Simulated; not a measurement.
# Cu3SbSe4, r2SCAN: a self-consistent calculation at fixed positions

Program: an electronic-structure code (development build), plane waves with its own PAW datasets. The cell matches entry 8104120 of the Crystallography Open Database, at 1.026 times its volume per atom.

## Input

Lengths are in Å, energies in eV and positions fractional. Keys for the starting density, mixing and convergence are left out.

```yaml
crystal:
  lattice:
    - [0.0, 5.708547, 0.0]
    - [5.708547, 0.0, 0.0]
    - [2.854273, 2.854273, -5.687471]
  atoms:
    - { symbol: Cu, position: [0.5, 0.5, 0.0] }
    - { symbol: Sb, position: [0.0, 0.0, 0.0] }
    - { symbol: Se, position: [0.61081, 0.61081, 0.26258] }
    - { symbol: Se, position: [0.38919, 0.87339, 0.73742] }
    - { symbol: Se, position: [0.12661, 0.12661, 0.26258] }
    - { symbol: Se, position: [0.87339, 0.38919, 0.73742] }
    - { symbol: Cu, position: [0.75, 0.25, 0.5] }
    - { symbol: Cu, position: [0.25, 0.75, 0.5] }
kpoints:
  mp_grid: { grid: [4, 4, 3], shift: [0.5, 0.5, 0.0] }
magnetization:
  spin_polarized: false
scf:
  occupations: { method: fermi_dirac }
  lower_state_search: "off"
hamiltonian:
  pseudopotentials: { kind: paw }
  xc: r2scan
basis:
  ecutwfc: 500
```

## Result

- Free energy: -48307.1515 eV per cell, -6038.3939 eV per atom (its zero depends on the PAW datasets)
- Energy extrapolated to zero smearing: -48307.1217 eV per cell
- Valence electrons: 136
- k-points at the start of the run: 16
- Spin: not polarised

Electrons near each atom are the smooth valence density's integral over a sphere (radii in Å: Cu 1.40, Sb 1.40, Se 1.40). The spheres may overlap, only waves up to 11 Å⁻¹ are summed, and the values aren't ionic charges.

| Atom | Electrons |
|---|---|
| Cu 1 | 18.50 |
| Sb 2 | 13.09 |
| Se 3 | 15.14 |
| Se 4 | 15.14 |
| Se 5 | 15.14 |
| Se 6 | 15.14 |
| Cu 7 | 18.57 |
| Cu 8 | 18.57 |

Long-wave Fourier components of the smooth valence density, as its integral over the cell times exp(-iG·r), in electrons:

| h k l | d, Å | Re | Im |
|---|---|---|---|
| 0 0 1 | 5.688 | -9.48 | 0.00 |
| 0 1 0 | 5.102 | -7.05 | 0.00 |
| 0 1 1 | 5.102 | -7.05 | 0.00 |
| 1 0 0 | 5.102 | -7.05 | 0.00 |
| 1 0 1 | 5.102 | -7.05 | 0.00 |
| 1 1 1 | 4.037 | -5.51 | 0.00 |
| 1 -1 0 | 4.037 | -5.51 | 0.00 |
| 1 1 0 | 3.292 | 54.9 | -45.8 |
| 1 1 2 | 3.292 | 54.9 | 45.8 |
| 1 -1 1 | 3.292 | 54.9 | -45.8 |
| 1 -1 -1 | 3.292 | 54.9 | 45.8 |
| 0 1 2 | 3.158 | -4.13 | 0.00 |
| 0 1 -1 | 3.158 | -4.13 | 0.00 |
| 1 0 2 | 3.158 | -4.13 | 0.00 |

This state isn't known to be the ground state.
